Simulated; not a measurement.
# Cu2F8Na4, r2SCAN: a self-consistent calculation at fixed positions

Program: an electronic-structure code (development build), plane waves with its own PAW datasets. The cell matches entry 7222943 of the Crystallography Open Database, at 0.982 times its volume per atom.

## Input

Lengths are in Å, energies in eV and positions fractional. Keys for the starting density, mixing and convergence are left out.

```yaml
crystal:
  lattice:
    - [3.247335, 0.0, 0.0]
    - [0.0, 9.313598, 0.0]
    - [-0.242342, 0.0, 5.572951]
  atoms:
    - { symbol: Cu, position: [0.0, 0.0, 0.0] }
    - { symbol: Cu, position: [0.0, 0.5, 0.5] }
    - { symbol: F, position: [0.5671, 0.45, 0.268] }
    - { symbol: F, position: [0.4329, 0.95, 0.232] }
    - { symbol: F, position: [0.4329, 0.55, 0.732] }
    - { symbol: F, position: [0.5671, 0.05, 0.768] }
    - { symbol: Na, position: [0.5137, 0.1825, 0.423] }
    - { symbol: Na, position: [0.4863, 0.6825, 0.077] }
    - { symbol: Na, position: [0.4863, 0.8175, 0.577] }
    - { symbol: Na, position: [0.5137, 0.3175, 0.923] }
    - { symbol: F, position: [0.0073, 0.1881, 0.1283] }
    - { symbol: F, position: [0.9927, 0.6881, 0.3717] }
    - { symbol: F, position: [0.9927, 0.8119, 0.8717] }
    - { symbol: F, position: [0.0073, 0.3119, 0.6283] }
kpoints:
  mp_grid: { grid: [6, 2, 3], shift: [0.0, 0.5, 0.0] }
magnetization:
  spin_polarized: false
scf:
  occupations: { method: gaussian, width: 0.0222 }
  lower_state_search: "off"
hamiltonian:
  pseudopotentials: { kind: paw }
  xc: r2scan
total_charge: -2
basis:
  ecutwfc: 500
```

## Result

- Free energy: -25692.4799 eV per cell, -1835.1771 eV per atom (its zero depends on the PAW datasets)
- Energy extrapolated to zero smearing: -25692.4799 eV per cell
- Valence electrons: 132
- k-points at the start of the run: 10
- Spin: not polarised

Electrons near each atom are the smooth valence density's integral over a sphere (radii in Å: Cu 1.40, F 0.96, Na 1.40). The spheres may overlap, only waves up to 11 Å⁻¹ are summed, and the values aren't ionic charges.

| Atom | Electrons |
|---|---|
| Cu 1 | 19.43 |
| Cu 2 | 19.43 |
| F 3 | 6.78 |
| F 4 | 6.78 |
| F 5 | 6.78 |
| F 6 | 6.78 |
| Na 7 | 8.44 |
| Na 8 | 8.44 |
| Na 9 | 8.44 |
| Na 10 | 8.44 |
| F 11 | 6.81 |
| F 12 | 6.81 |
| F 13 | 6.81 |
| F 14 | 6.81 |

Long-wave Fourier components of the smooth valence density, as its integral over the cell times exp(-iG·r), in electrons:

| h k l | d, Å | Re | Im |
|---|---|---|---|
| 0 1 1 | 4.782 | 32.3 | 0.00 |
| 0 1 -1 | 4.782 | 32.3 | 0.00 |
| 0 2 0 | 4.657 | 16.0 | 0.00 |
| 0 2 1 | 3.574 | -7.89 | 0.00 |
| 0 2 -1 | 3.574 | 7.89 | 0.00 |
| 1 0 0 | 3.244 | 4.91 | 0.00 |
| 1 1 0 | 3.064 | 3.98 | 0.00 |
| 1 -1 0 | 3.064 | -3.98 | 0.00 |
| 0 0 2 | 2.787 | 21.2 | 0.00 |
| 1 1 -1 | 2.732 | 48.9 | 0.00 |
| 1 -1 -1 | 2.732 | 48.9 | 0.00 |
| 0 3 1 | 2.712 | 37.7 | 0.00 |
| 0 3 -1 | 2.712 | 37.7 | 0.00 |
| 0 1 2 | 2.670 | 1.24 | 0.00 |

This state isn't known to be the ground state.
